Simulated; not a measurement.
# PtF12CaInMn, r2SCAN: a self-consistent calculation at fixed positions

Program: an electronic-structure code (development build), plane waves with its own PAW datasets. The cell is a stack of two films. It was generated, and needn't be a real material.

## Input

Lengths are in Å, energies in eV and positions fractional. Keys for the starting density, mixing and convergence are left out.

```yaml
crystal:
  lattice:
    - [5.357269, 0.06753, 0.011377]
    - [-2.74279, -5.173703, -0.053915]
    - [0.020178, 0.090027, 9.302499]
  atoms:
    - { symbol: Pt, position: [0.031951, 0.080389, 0.261398] }
    - { symbol: F, position: [0.232407, 0.889516, 0.307124] }
    - { symbol: F, position: [0.798317, 0.962977, 0.428956] }
    - { symbol: F, position: [0.752434, 0.800645, 0.152202] }
    - { symbol: F, position: [0.806252, 0.254199, 0.213999] }
    - { symbol: F, position: [0.250738, 0.192463, 0.098147] }
    - { symbol: F, position: [0.302501, 0.348454, 0.375255] }
    - { symbol: Ca, position: [0.712041, 0.444685, 0.029897] }
    - { symbol: In, position: [0.094321, 0.83707, 0.566763] }
    - { symbol: Mn, position: [0.769444, 0.187976, 0.796886] }
    - { symbol: F, position: [0.801648, 0.849004, 0.943602] }
    - { symbol: F, position: [0.26343, 0.9659, 0.760027] }
    - { symbol: F, position: [0.912701, 0.087268, 0.572627] }
    - { symbol: F, position: [0.742083, 0.533199, 0.652699] }
    - { symbol: F, position: [0.275446, 0.426704, 0.839086] }
    - { symbol: F, position: [0.275938, 0.587874, 0.551714] }
kpoints:
  mp_grid: { grid: [4, 4, 2], shift: [0.0, 0.5, 0.0] }
magnetization:
  spin_polarized: false
scf:
  occupations: { method: gaussian, width: 0.0179 }
  lower_state_search: "off"
hamiltonian:
  pseudopotentials: { kind: paw }
  xc: r2scan
basis:
  ecutwfc: 500
```

## Result

- Free energy: -33579.2744 eV per cell, -2098.7046 eV per atom (its zero depends on the PAW datasets)
- Energy extrapolated to zero smearing: -33579.2744 eV per cell
- Valence electrons: 140
- k-points at the start of the run: 16
- Spin: not polarised

Electrons near each atom are the smooth valence density's integral over a sphere (radii in Å: Pt 1.40, F 0.96, Ca 1.40, In 1.40, Mn 1.40). The spheres may overlap, only waves up to 11 Å⁻¹ are summed, and the values aren't ionic charges.

| Atom | Electrons |
|---|---|
| Pt 1 | 17.97 |
| F 2 | 6.70 |
| F 3 | 6.82 |
| F 4 | 6.80 |
| F 5 | 6.74 |
| F 6 | 6.80 |
| F 7 | 6.74 |
| Ca 8 | 8.40 |
| In 9 | 11.44 |
| Mn 10 | 13.50 |
| F 11 | 6.64 |
| F 12 | 6.70 |
| F 13 | 6.74 |
| F 14 | 6.68 |
| F 15 | 6.58 |
| F 16 | 6.65 |

Long-wave Fourier components of the smooth valence density, as its integral over the cell times exp(-iG·r), in electrons:

| h k l | d, Å | Re | Im |
|---|---|---|---|
| 0 0 1 | 9.301 | -7.46 | -4.45 |
| 0 1 0 | 5.138 | 24.8 | -13.4 |
| 1 -1 0 | 4.799 | 23.5 | 3.32 |
| 1 0 0 | 4.702 | 28.8 | 7.22 |
| 0 0 2 | 4.651 | -15.1 | -4.43 |
| 0 1 -1 | 4.534 | -2.27 | 1.45 |
| 0 1 1 | 4.462 | -12.3 | -25.5 |
| 1 -1 1 | 4.287 | 6.53 | -26.6 |
| 1 -1 -1 | 4.243 | -0.20 | 18.0 |
| 1 0 -1 | 4.205 | -5.47 | 26.4 |
| 1 0 1 | 4.187 | -17.1 | 8.04 |
| 0 1 -2 | 3.481 | -25.4 | 14.4 |
| 0 1 2 | 3.416 | -6.24 | 25.9 |
| 1 -1 2 | 3.361 | -7.27 | -2.08 |

This state isn't known to be the ground state.
